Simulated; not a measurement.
# Ba3Nd2S7, PBE: a self-consistent calculation at fixed positions

Program: an electronic-structure code (development build), plane waves with its own PAW datasets. The cell is a known structure type with other elements put in, then strained and with its atoms displaced. It was generated, and needn't be a real material.

## Input

Lengths are in Å, energies in eV and positions fractional. Keys for the starting density, mixing and convergence are left out.

```yaml
crystal:
  lattice:
    - [0.035143, 5.288256, 0.036689]
    - [5.247144, 0.035143, -0.050777]
    - [2.770679, 2.568103, -13.340514]
  atoms:
    - { symbol: Ba, position: [0.010931, 0.052366, 0.009057] }
    - { symbol: Ba, position: [0.148065, 0.219492, 0.656971] }
    - { symbol: Ba, position: [0.815842, 0.834047, 0.362269] }
    - { symbol: Nd, position: [0.391321, 0.408658, 0.193426] }
    - { symbol: Nd, position: [0.65722, 0.636431, 0.82236] }
    - { symbol: S, position: [0.874587, 0.393991, 0.177419] }
    - { symbol: S, position: [0.419167, 0.950116, 0.193313] }
    - { symbol: S, position: [0.079337, 0.536472, 0.83882] }
    - { symbol: S, position: [0.586305, 0.079756, 0.794037] }
    - { symbol: S, position: [0.318837, 0.238296, 0.409618] }
    - { symbol: S, position: [0.701424, 0.691968, 0.606275] }
    - { symbol: S, position: [0.436029, 0.509491, 0.008133] }
kpoints:
  mp_grid: { grid: [4, 4, 2], shift: [0.0, 0.5, 0.5] }
magnetization:
  spin_polarized: false
scf:
  occupations: { method: fermi_dirac }
  lower_state_search: "off"
hamiltonian:
  pseudopotentials: { kind: paw }
  xc: pbe
basis:
  ecutwfc: 420
```

## Result

- Free energy: -38842.1015 eV per cell, -3236.8418 eV per atom (its zero depends on the PAW datasets)
- Energy extrapolated to zero smearing: -38841.6176 eV per cell
- Valence electrons: 100
- k-points at the start of the run: 16
- Spin: not polarised

Electrons near each atom are the smooth valence density's integral over a sphere (radii in Å: Ba 1.40, Nd 1.40, S 1.32). The spheres may overlap, only waves up to 11 Å⁻¹ are summed, and the values aren't ionic charges.

| Atom | Electrons |
|---|---|
| Ba 1 | 7.30 |
| Ba 2 | 7.29 |
| Ba 3 | 7.28 |
| Nd 4 | 11.78 |
| Nd 5 | 11.91 |
| S 6 | 5.37 |
| S 7 | 5.41 |
| S 8 | 5.49 |
| S 9 | 5.47 |
| S 10 | 5.16 |
| S 11 | 5.16 |
| S 12 | 5.43 |

Long-wave Fourier components of the smooth valence density, as its integral over the cell times exp(-iG·r), in electrons:

| h k l | d, Å | Re | Im |
|---|---|---|---|
| 0 0 1 | 13.331 | 14.1 | -0.34 |
| 0 0 2 | 6.665 | -17.7 | 0.20 |
| 1 0 0 | 5.201 | -9.24 | 2.10 |
| 1 0 1 | 5.173 | -13.0 | 2.73 |
| 0 1 1 | 5.167 | -15.9 | -2.36 |
| 0 1 0 | 5.128 | -10.5 | -3.37 |
| 1 0 -1 | 4.573 | 6.54 | -5.28 |
| 0 1 2 | 4.557 | -5.12 | 2.44 |
| 1 0 2 | 4.516 | -0.29 | -2.80 |
| 0 1 -1 | 4.479 | 0.61 | 0.74 |
| 0 0 3 | 4.444 | -10.1 | -0.85 |
| 1 0 -2 | 3.781 | 17.9 | -3.64 |
| 0 1 3 | 3.777 | 13.8 | -8.45 |
| 1 1 1 | 3.750 | 25.1 | -8.48 |

This state isn't known to be the ground state.
